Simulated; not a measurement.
# Nb2Rh6, a composed functional: a self-consistent calculation at fixed positions

Program: an electronic-structure code (development build), plane waves with its own PAW datasets. The cell is a known structure type with other elements put in, at an estimated volume. It was generated, and needn't be a real material.

## Input

Lengths are in Å, energies in eV and positions fractional. Keys for the starting density, mixing and convergence are left out.

```yaml
crystal:
  lattice:
    - [5.26233189, 0.0, 0.0]
    - [0.0, 4.23052097, 0.0]
    - [0.0, 0.0, 4.45183455]
  atoms:
    - { symbol: Nb, position: [0.0, 0.0, 0.33] }
    - { symbol: Nb, position: [0.5, 0.5, 0.67] }
    - { symbol: Rh, position: [0.25, 0.0, 0.833] }
    - { symbol: Rh, position: [0.75, 0.0, 0.833] }
    - { symbol: Rh, position: [0.75, 0.5, 0.167] }
    - { symbol: Rh, position: [0.25, 0.5, 0.167] }
    - { symbol: Rh, position: [0.0, 0.5, 0.67] }
    - { symbol: Rh, position: [0.5, 0.0, 0.33] }
kpoints:
  mp_grid: { grid: [2, 3, 3], shift: [0, 0, 0] }
magnetization:
  spin_polarized: false
scf:
  occupations: { method: methfessel_paxton, width: 0.029 }
hamiltonian:
  pseudopotentials: { kind: paw }
  xc: { preset: r2scan0, exx: 0.169 }
basis:
  ecutwfc: 500
```

## Result

The hybrid ran on the mesh above. Its free energy and density were then corrected to a 4×4×4 mesh, by adding the change that an r2SCAN run showed between the two meshes.

- Free energy: -47612.8157 eV per cell, -5951.6020 eV per atom (its zero depends on the PAW datasets)
- Valence electrons: 128
- k-points at the start of the run: 8
- Spin: not polarised

Electrons near each atom are the smooth valence density's integral over a sphere (radii in Å: Nb 1.40, Rh 1.40). The spheres may overlap, only waves up to 11 Å⁻¹ are summed, and the values aren't ionic charges.

| Atom | Electrons |
|---|---|
| Nb 1 | 11.97 |
| Nb 2 | 11.97 |
| Rh 3 | 17.05 |
| Rh 4 | 17.05 |
| Rh 5 | 17.05 |
| Rh 6 | 17.05 |
| Rh 7 | 17.01 |
| Rh 8 | 17.01 |

Long-wave Fourier components of the smooth valence density, as the integral over the cell of the density times exp(-iG·r), in electrons:

| h k l | d, Å | Re | Im |
|---|---|---|---|
| 0 0 1 | 4.452 | 4.96 | 0.00 |
| 1 0 1 | 3.399 | 0.00 | 7.15 |
| 1 0 -1 | 3.399 | 0.00 | -7.15 |
| 1 1 0 | 3.297 | -8.11 | 0.00 |
| 1 -1 0 | 3.297 | -8.11 | 0.00 |
| 0 1 1 | 3.067 | 0.00 | 6.64 |
| 0 1 -1 | 3.067 | 0.00 | -6.64 |
| 1 1 1 | 2.650 | 3.68 | 0.00 |
| 1 1 -1 | 2.650 | 3.68 | 0.00 |
| 1 -1 1 | 2.650 | 3.68 | 0.00 |
| 1 -1 -1 | 2.650 | 3.68 | 0.00 |
| 2 0 0 | 2.631 | -7.45 | 0.00 |
| 2 0 1 | 2.265 | -28.0 | 0.00 |
| 2 0 -1 | 2.265 | -28.0 | 0.00 |

This state isn't known to be the ground state.
